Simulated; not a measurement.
# As12Ir3, PBE: a self-consistent calculation at fixed positions

Program: an electronic-structure code (development build), plane waves with its own PAW datasets. The cell is a slab in vacuum. It was generated, and needn't be a real material.

## Input

Lengths are in Å, energies in eV and positions fractional. Keys for the starting density, mixing and convergence are left out.

```yaml
crystal:
  lattice:
    - [7.975731, 0.0, 0.0]
    - [-0.005411, -4.997065, 0.0]
    - [0.0, 0.0, 20.84487739]
  atoms:
    - { symbol: As, position: [0.109519, 0.758536, 0.35683338] }
    - { symbol: As, position: [0.690501, 0.078144, 0.49384988] }
    - { symbol: As, position: [0.55138, 0.43791, 0.53380047] }
    - { symbol: As, position: [0.907356, 0.140924, 0.64182221] }
    - { symbol: Ir, position: [0.200923, 0.95717, 0.47043054] }
    - { symbol: Ir, position: [0.625355, 0.904054, 0.38645323] }
    - { symbol: As, position: [0.425342, 0.616634, 0.43858464] }
    - { symbol: As, position: [0.368796, 0.196322, 0.40138817] }
    - { symbol: Ir, position: [0.755821, 0.787463, 0.58565945] }
    - { symbol: As, position: [0.319752, 0.117701, 0.55900644] }
    - { symbol: As, position: [0.159374, 0.419906, 0.61991987] }
    - { symbol: As, position: [0.95006, 0.295904, 0.46683395] }
    - { symbol: As, position: [0.864381, 0.55923, 0.3783644] }
    - { symbol: As, position: [0.010767, 0.630181, 0.53884689] }
    - { symbol: As, position: [0.448124, 0.918677, 0.64316662] }
kpoints:
  mp_grid: { grid: [3, 4, 1], shift: [0.0, 0.5, 0.0] }
magnetization:
  spin_polarized: false
scf:
  occupations: { method: fermi_dirac }
hamiltonian:
  pseudopotentials: { kind: paw }
  xc: pbe
basis:
  ecutwfc: 420
efield:
  axis: 3
  dipole_correction: true
```

## Result

- Free energy: -94074.2722 eV per cell, -6271.6181 eV per atom (its zero depends on the PAW datasets)
- Energy extrapolated to zero smearing: -94074.1399 eV per cell
- Valence electrons: 231
- k-points at the start of the run: 6
- Spin: not polarised

Electrons near each atom are the smooth valence density's integral over a sphere (radii in Å: As 1.40, Ir 1.40). The spheres may overlap, only waves up to 11 Å⁻¹ are summed, and the values aren't ionic charges.

| Atom | Electrons |
|---|---|
| As 1 | 14.00 |
| As 2 | 14.41 |
| As 3 | 14.32 |
| As 4 | 13.88 |
| Ir 5 | 16.31 |
| Ir 6 | 15.93 |
| As 7 | 14.41 |
| As 8 | 14.37 |
| Ir 9 | 15.98 |
| As 10 | 14.67 |
| As 11 | 14.19 |
| As 12 | 14.34 |
| As 13 | 14.22 |
| As 14 | 14.45 |
| As 15 | 13.92 |

Long-wave Fourier components of the smooth valence density, as its integral over the cell times exp(-iG·r), in electrons:

| h k l | d, Å | Re | Im |
|---|---|---|---|
| 0 0 1 | 20.845 | -191 | 0.19 |
| 0 0 2 | 10.422 | 95.9 | 1.76 |
| 1 0 0 | 7.976 | 1.29 | -3.56 |
| 1 0 1 | 7.449 | 0.78 | 4.35 |
| 1 0 -1 | 7.449 | 2.23 | 1.00 |
| 0 0 3 | 6.948 | -2.82 | -4.89 |
| 1 0 2 | 6.334 | -4.92 | -6.17 |
| 1 0 -2 | 6.334 | -8.62 | 4.67 |
| 1 0 3 | 5.239 | 4.02 | 8.82 |
| 1 0 -3 | 5.239 | 12.2 | -10.5 |
| 0 0 4 | 5.211 | -42.8 | 5.64 |
| 0 1 0 | 4.997 | 16.1 | 6.81 |
| 0 1 1 | 4.859 | 2.94 | 4.83 |
| 0 1 -1 | 4.859 | -25.5 | -8.97 |

This state isn't known to be the ground state.
